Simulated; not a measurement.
# HoBe6Cr6, r2SCAN: a self-consistent calculation at fixed positions

Program: an electronic-structure code (development build), plane waves with its own PAW datasets. The cell is a known structure type with other elements put in, at an estimated volume. It was generated, and needn't be a real material.

## Input

Lengths are in Å, energies in eV and positions fractional. Keys for the starting density, mixing and convergence are left out.

```yaml
crystal:
  lattice:
    - [2.282578, 3.953536, 0.0]
    - [-2.282578, 3.953536, 0.0]
    - [0.0, 0.0, 7.325173]
  atoms:
    - { symbol: Ho, position: [0.0, 0.0, 0.0] }
    - { symbol: Be, position: [0.3333, 0.3334, 0.5] }
    - { symbol: Be, position: [0.6666, 0.6667, 0.5] }
    - { symbol: Be, position: [0.3333, 0.3334, 0.0] }
    - { symbol: Be, position: [0.6666, 0.6667, 0.0] }
    - { symbol: Be, position: [0.0, 0.0, 0.346] }
    - { symbol: Be, position: [0.0, 0.0, 0.654] }
    - { symbol: Cr, position: [0.5, 0.5, 0.259] }
    - { symbol: Cr, position: [0.5, 0.0, 0.259] }
    - { symbol: Cr, position: [0.0, 0.5, 0.259] }
    - { symbol: Cr, position: [0.0, 0.5, 0.741] }
    - { symbol: Cr, position: [0.5, 0.0, 0.741] }
    - { symbol: Cr, position: [0.5, 0.5, 0.741] }
kpoints:
  mp_grid: { grid: [5, 5, 3], shift: [0.0, 0.0, 0.0] }
magnetization:
  spin_polarized: false
scf:
  occupations: { method: fermi_dirac }
  lower_state_search: standard
hamiltonian:
  pseudopotentials: { kind: paw }
  xc: r2scan
basis:
  ecutwfc: 500
```

## Result

- Free energy: -32175.5977 eV per cell, -2475.0460 eV per atom (its zero depends on the PAW datasets)
- Energy extrapolated to zero smearing: -32175.2995 eV per cell
- Valence electrons: 117
- k-points at the start of the run: 38 (the crystal's symmetry wasn't imposed)
- Spin: not polarised

Electrons near each atom are the smooth valence density's integral over a sphere (radii in Å: Ho 1.40, Be 1.31, Cr 1.40). The spheres may overlap, only waves up to 11 Å⁻¹ are summed, and the values aren't ionic charges.

| Atom | Electrons |
|---|---|
| Ho 1 | 19.37 |
| Be 2 | 2.70 |
| Be 3 | 2.70 |
| Be 4 | 2.61 |
| Be 5 | 2.61 |
| Be 6 | 2.28 |
| Be 7 | 2.28 |
| Cr 8 | 14.42 |
| Cr 9 | 14.42 |
| Cr 10 | 14.42 |
| Cr 11 | 14.42 |
| Cr 12 | 14.42 |
| Cr 13 | 14.42 |

Long-wave Fourier components of the smooth valence density, as its integral over the cell times exp(-iG·r), in electrons:

| h k l | d, Å | Re | Im |
|---|---|---|---|
| 0 0 1 | 7.325 | 13.0 | 0.00 |
| 0 1 0 | 3.954 | -6.14 | 0.00 |
| 1 0 0 | 3.954 | -6.14 | 0.00 |
| 1 1 0 | 3.954 | -6.14 | 0.00 |
| 0 0 2 | 3.663 | -45.0 | 0.00 |
| 0 1 1 | 3.479 | 15.2 | 0.00 |
| 0 1 -1 | 3.479 | 15.2 | 0.00 |
| 1 0 1 | 3.479 | 15.2 | 0.00 |
| 1 0 -1 | 3.479 | 15.2 | 0.00 |
| 1 1 1 | 3.479 | 15.2 | 0.00 |
| 1 1 -1 | 3.479 | 15.2 | 0.00 |
| 0 1 2 | 2.687 | 28.4 | 0.00 |
| 0 1 -2 | 2.687 | 28.4 | 0.00 |
| 1 0 2 | 2.687 | 28.4 | 0.00 |

This state isn't known to be the ground state.
